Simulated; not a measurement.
# Br6Zn2, PBE with spin-orbit coupling: a self-consistent calculation at fixed positions

Program: an electronic-structure code (development build), plane waves with its own PAW datasets. The cell is a known structure type with other elements put in, at an estimated volume. It was generated, and needn't be a real material.

## Input

Lengths are in Å, energies in eV and positions fractional. Keys for the starting density, mixing and convergence are left out.

```yaml
crystal:
  lattice:
    - [3.472404, 6.001142, 0.0]
    - [3.472404, -6.001142, 0.0]
    - [2.317213, 0.0, -6.138812]
  atoms:
    - { symbol: Br, position: [0.224, 0.224, 0.798] }
    - { symbol: Br, position: [0.776, 0.776, 0.202] }
    - { symbol: Br, position: [0.962, 0.6, 0.736] }
    - { symbol: Br, position: [0.4, 0.038, 0.264] }
    - { symbol: Br, position: [0.038, 0.4, 0.264] }
    - { symbol: Br, position: [0.6, 0.962, 0.736] }
    - { symbol: Zn, position: [0.175, 0.825, 0.0] }
    - { symbol: Zn, position: [0.825, 0.175, 0.0] }
kpoints:
  mp_grid: { grid: [3, 3, 3], shift: [0.0, 0.0, 0.0] }
magnetization:
  noncollinear: true
  spin_orbit: true
scf:
  occupations: { method: fermi_dirac }
hamiltonian:
  pseudopotentials: { kind: paw_fr }
  xc: pbe
basis:
  ecutwfc: 420
```

## Result

- Free energy: -23342.7494 eV per cell, -2917.8437 eV per atom (its zero depends on the PAW datasets)
- Energy extrapolated to zero smearing: -23342.5757 eV per cell
- Valence electrons: 66
- k-points at the start of the run: 10
- Spin: spinor wavefunctions, with every site's spin moment under 0.01 μB

Electrons near each atom are the smooth valence density's integral over a sphere (radii in Å: Br 1.40, Zn 1.40). The spheres may overlap, only waves up to 11 Å⁻¹ are summed, and the values aren't ionic charges.

| Atom | Electrons |
|---|---|
| Br 1 | 5.94 |
| Br 2 | 5.94 |
| Br 3 | 5.94 |
| Br 4 | 5.94 |
| Br 5 | 5.94 |
| Br 6 | 5.94 |
| Zn 7 | 10.92 |
| Zn 8 | 10.92 |

Long-wave Fourier components of the smooth valence density, as its integral over the cell times exp(-iG·r), in electrons:

| h k l | d, Å | Re | Im |
|---|---|---|---|
| 0 0 1 | 6.139 | 22.8 | 0.00 |
| 1 -1 0 | 6.001 | -15.7 | 0.00 |
| 1 0 0 | 5.714 | 13.1 | 0.00 |
| 0 1 0 | 5.714 | 13.1 | 0.00 |
| 0 1 1 | 5.034 | 10.8 | 0.00 |
| 1 0 1 | 5.034 | 10.8 | 0.00 |
| 1 -1 -1 | 4.291 | -7.70 | 0.00 |
| 1 -1 1 | 4.291 | -7.70 | 0.00 |
| 0 1 -1 | 3.655 | 7.67 | 0.00 |
| 1 0 -1 | 3.655 | 7.67 | 0.00 |
| 1 1 1 | 3.413 | 13.8 | 0.00 |
| 1 -2 0 | 3.407 | -18.9 | 0.00 |
| 2 -1 0 | 3.407 | -18.9 | 0.00 |
| 1 1 0 | 3.249 | -0.71 | 0.00 |

This state isn't known to be the ground state.
